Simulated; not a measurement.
# Li2Cd2Se2, r2SCAN: a self-consistent calculation at fixed positions

Program: an electronic-structure code (development build), plane waves with its own PAW datasets. The cell is a known structure type with other elements put in, at an estimated volume. It was generated, and needn't be a real material.

## Input

Lengths are in Å, energies in eV and positions fractional. Keys for the starting density, mixing and convergence are left out.

```yaml
crystal:
  lattice:
    - [4.288536, 0.0, 0.0]
    - [0.0, 4.288536, 0.0]
    - [0.0, 0.0, 6.87476]
  atoms:
    - { symbol: Li, position: [0.75, 0.25, 0.0] }
    - { symbol: Li, position: [0.25, 0.75, 0.0] }
    - { symbol: Cd, position: [0.25, 0.25, 0.6453] }
    - { symbol: Cd, position: [0.75, 0.75, 0.3547] }
    - { symbol: Se, position: [0.25, 0.25, 0.1996] }
    - { symbol: Se, position: [0.75, 0.75, 0.8004] }
kpoints:
  mp_grid: { grid: [4, 4, 3], shift: [0.5, 0.5, 0.0] }
magnetization:
  spin_polarized: false
scf:
  occupations: { method: gaussian, width: 0.0108 }
  lower_state_search: "off"
hamiltonian:
  pseudopotentials: { kind: paw }
  xc: r2scan
basis:
  ecutwfc: 500
```

## Result

- Free energy: -27906.4577 eV per cell, -4651.0763 eV per atom (its zero depends on the PAW datasets)
- Energy extrapolated to zero smearing: -27906.4577 eV per cell
- Valence electrons: 78
- k-points at the start of the run: 6
- Spin: not polarised

Electrons near each atom are the smooth valence density's integral over a sphere (radii in Å: Li 1.40, Cd 1.40, Se 1.40). The spheres may overlap, only waves up to 11 Å⁻¹ are summed, and the values aren't ionic charges.

| Atom | Electrons |
|---|---|
| Li 1 | 2.89 |
| Li 2 | 2.89 |
| Cd 3 | 18.56 |
| Cd 4 | 18.56 |
| Se 5 | 15.01 |
| Se 6 | 15.01 |

Long-wave Fourier components of the smooth valence density, as its integral over the cell times exp(-iG·r), in electrons:

| h k l | d, Å | Re | Im |
|---|---|---|---|
| 0 0 1 | 6.875 | -7.90 | 0.00 |
| 0 1 1 | 3.639 | 0.61 | 0.00 |
| 0 1 -1 | 3.639 | -0.61 | 0.00 |
| 1 0 1 | 3.639 | 0.61 | 0.00 |
| 1 0 -1 | 3.639 | -0.61 | 0.00 |
| 0 0 2 | 3.437 | -22.6 | 0.00 |
| 1 1 0 | 3.033 | -45.4 | 0.00 |
| 1 -1 0 | 3.033 | 45.4 | 0.00 |
| 1 1 1 | 2.775 | 12.7 | 0.00 |
| 1 1 -1 | 2.775 | 12.7 | 0.00 |
| 1 -1 1 | 2.775 | -12.7 | 0.00 |
| 1 -1 -1 | 2.775 | -12.7 | 0.00 |
| 0 1 2 | 2.682 | -35.9 | 0.00 |
| 0 1 -2 | 2.682 | 35.9 | 0.00 |

This state isn't known to be the ground state.
